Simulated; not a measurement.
# La2Fe2S2O2I2Sb2Se4Mn2, PBE +U: a self-consistent calculation at fixed positions

Program: an electronic-structure code (development build), plane waves with its own PAW datasets. The cell is a stack of two films. It was generated, and needn't be a real material.

## Input

Lengths are in Å, energies in eV and positions fractional. Keys for the starting density, mixing and convergence are left out.

```yaml
crystal:
  lattice:
    - [8.045165, -0.008372, -0.017583]
    - [-0.595936, -4.047222, -0.041513]
    - [-0.030924, 0.149709, 14.123657]
  atoms:
    - { symbol: La, position: [0.804624, 0.826676, 0.082836] }
    - { symbol: La, position: [0.509081, 0.325712, 0.248277] }
    - { symbol: Fe, position: [0.156091, 0.848448, 0.246807], spin: 4.0 }
    - { symbol: Fe, position: [0.172164, 0.366767, 0.084037], spin: -4.0 }
    - { symbol: S, position: [0.310296, 0.840638, 0.07574] }
    - { symbol: S, position: [0.017173, 0.319013, 0.243217] }
    - { symbol: O, position: [0.672566, 0.802643, 0.251523] }
    - { symbol: O, position: [0.667731, 0.296763, 0.081558] }
    - { symbol: I, position: [0.790287, 0.935866, 0.405927] }
    - { symbol: I, position: [0.352096, 0.201645, 0.506656] }
    - { symbol: Sb, position: [0.652016, 0.899439, 0.657725] }
    - { symbol: Sb, position: [0.507579, 0.361481, 0.899843] }
    - { symbol: Se, position: [0.237535, 0.677778, 0.941079] }
    - { symbol: Se, position: [0.927707, 0.535781, 0.618093] }
    - { symbol: Se, position: [0.815268, 0.999052, 0.807944] }
    - { symbol: Se, position: [0.364933, 0.223125, 0.738531] }
    - { symbol: Mn, position: [0.093212, 0.594438, 0.780842], spin: 4.5 }
    - { symbol: Mn, position: [0.068614, 0.570777, 0.453741], spin: -4.5 }
kpoints:
  mp_grid: { grid: [3, 5, 2], shift: [0.5, 0.0, 0.5] }
magnetization:
  spin_polarized: true
scf:
  occupations: { method: fermi_dirac }
hamiltonian:
  pseudopotentials: { kind: paw }
  xc: pbe
  hubbard:
    sites:
      - { species: Fe, l: d, u_eff: 2.85 }
      - { species: Mn, l: d, u_eff: 1.59 }
    projectors: all-electron-ortho-atomic
basis:
  ecutwfc: 420
```

## Result

- Free energy: -82068.9280 eV per cell, -4559.3849 eV per atom (its zero depends on the PAW datasets)
- Energy extrapolated to zero smearing: -82068.8190 eV per cell
- Valence electrons: 236
- k-points at the start of the run: 15
- Spin: collinear

Electrons near each atom are the smooth valence density's integral over a sphere (radii in Å: La 1.40, Fe 1.40, S 1.32, O 0.95, I 1.40, Sb 1.40, Se 1.40, Mn 1.40). The spheres may overlap, only waves up to 11 Å⁻¹ are summed, and the values aren't ionic charges. The spin moments are the program's own, from other spheres that don't overlap.

| Atom | Electrons | Spin moment, μB |
|---|---|---|
| La 1 | 8.20 | -0.01 |
| La 2 | 8.20 | 0.01 |
| Fe 3 | 15.35 | 2.74 |
| Fe 4 | 15.69 | -2.35 |
| S 5 | 5.76 | 0.02 |
| S 6 | 5.36 | 0.00 |
| O 7 | 5.62 | 0.00 |
| O 8 | 5.61 | 0.00 |
| I 9 | 15.10 | -0.01 |
| I 10 | 15.07 | -0.03 |
| Sb 11 | 12.87 | 0.02 |
| Sb 12 | 12.95 | 0.02 |
| Se 13 | 15.41 | 0.03 |
| Se 14 | 14.95 | 0.02 |
| Se 15 | 14.98 | 0.00 |
| Se 16 | 14.95 | 0.00 |
| Mn 17 | 13.77 | 4.28 |
| Mn 18 | 13.69 | -4.34 |

Long-wave Fourier components of the smooth valence density, as its integral over the cell times exp(-iG·r), in electrons:

| h k l | d, Å | Re | Im |
|---|---|---|---|
| 0 0 1 | 14.121 | 3.26 | 12.5 |
| 1 0 0 | 7.960 | 15.4 | -17.0 |
| 0 0 2 | 7.061 | -11.8 | -1.84 |
| 1 0 -1 | 6.957 | -6.55 | -10.1 |
| 1 0 1 | 6.913 | -16.7 | -27.3 |
| 1 0 -2 | 5.302 | -3.02 | -10.1 |
| 1 0 2 | 5.263 | -0.32 | -14.6 |
| 0 0 3 | 4.707 | -13.8 | -15.2 |
| 1 0 -3 | 4.065 | -13.3 | 31.1 |
| 0 1 0 | 4.047 | -7.24 | 5.10 |
| 1 0 3 | 4.039 | -0.80 | -3.83 |
| 2 0 0 | 3.980 | -25.4 | -9.88 |
| 0 1 -1 | 3.913 | -19.1 | 6.00 |
| 0 1 1 | 3.869 | -3.75 | -10.1 |

This state isn't known to be the ground state.
